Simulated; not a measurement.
# Eu2N2, PBE +U: a self-consistent calculation at fixed positions

Program: an electronic-structure code (development build), plane waves with its own PAW datasets. The cell is a known structure type with other elements put in, at an estimated volume. It was generated, and needn't be a real material.

## Input

Lengths are in Å, energies in eV and positions fractional. Keys for the starting density, mixing and convergence are left out.

```yaml
crystal:
  lattice:
    - [4.9722898, 2.4861449, 2.4861449]
    - [2.4861449, 4.9722898, 2.4861449]
    - [2.4861449, 2.4861449, 4.9722898]
  atoms:
    - { symbol: Eu, position: [0.0, 0.0, 0.0], spin: 6.0 }
    - { symbol: Eu, position: [0.5, 0.5, 0.5], spin: 6.0 }
    - { symbol: "N", position: [0.25, 0.25, 0.25] }
    - { symbol: "N", position: [0.75, 0.75, 0.75] }
kpoints:
  mp_grid: { grid: [6, 6, 6], shift: [0.0, 0.0, 0.0] }
magnetization:
  spin_polarized: true
scf:
  occupations: { method: gaussian, width: 0.0104 }
hamiltonian:
  pseudopotentials: { kind: paw }
  xc: pbe
  hubbard:
    projectors: all-electron-ortho-atomic
    sites: [{ species: Eu, l: f, u_eff: 3.59 }]
basis:
  ecutwfc: 420
```

## Result

- Free energy: -18303.2126 eV per cell, -4575.8031 eV per atom (its zero depends on the PAW datasets)
- Energy extrapolated to zero smearing: -18303.2125 eV per cell
- Valence electrons: 44
- k-points at the start of the run: 112 (the crystal's symmetry wasn't imposed)
- Spin: collinear
- Total spin moment of the cell: about 12.0 μB

Electrons near each atom are the smooth valence density's integral over a sphere (radii in Å: Eu 1.40, N 1.02). The spheres may overlap, only waves up to 11 Å⁻¹ are summed, and the values aren't ionic charges. The spin moments are the program's own, from other spheres that don't overlap.

| Atom | Electrons | Spin moment, μB |
|---|---|---|
| Eu 1 | 14.84 | 6.03 |
| Eu 2 | 14.84 | 6.03 |
| N 3 | 4.81 | -0.25 |
| N 4 | 4.81 | -0.25 |

Long-wave Fourier components of the smooth valence density, as its integral over the cell times exp(-iG·r), in electrons:

| h k l | d, Å | Re | Im |
|---|---|---|---|
| 0 1 1 | 2.871 | 11.7 | 0.00 |
| 2 2 2 | 2.871 | 11.7 | 0.00 |
| 1 0 1 | 2.871 | 11.7 | 0.00 |
| 1 1 0 | 2.871 | 11.7 | 0.00 |
| 1 1 2 | 2.486 | 21.6 | 0.00 |
| 1 2 1 | 2.486 | 21.6 | 0.00 |
| 2 1 1 | 2.486 | 21.7 | 0.00 |
| 1 0 -1 | 1.758 | 12.2 | 0.00 |
| 1 -1 0 | 1.758 | 12.2 | 0.00 |
| 2 3 3 | 1.758 | 12.2 | 0.00 |
| 0 1 -1 | 1.758 | 12.2 | 0.00 |
| 3 2 3 | 1.758 | 12.2 | 0.00 |
| 3 3 2 | 1.758 | 12.2 | 0.00 |
| 2 0 1 | 1.681 | -0.02 | 0.00 |

A later search on this cell and these settings reached a lower state, so the state above isn't the ground state.
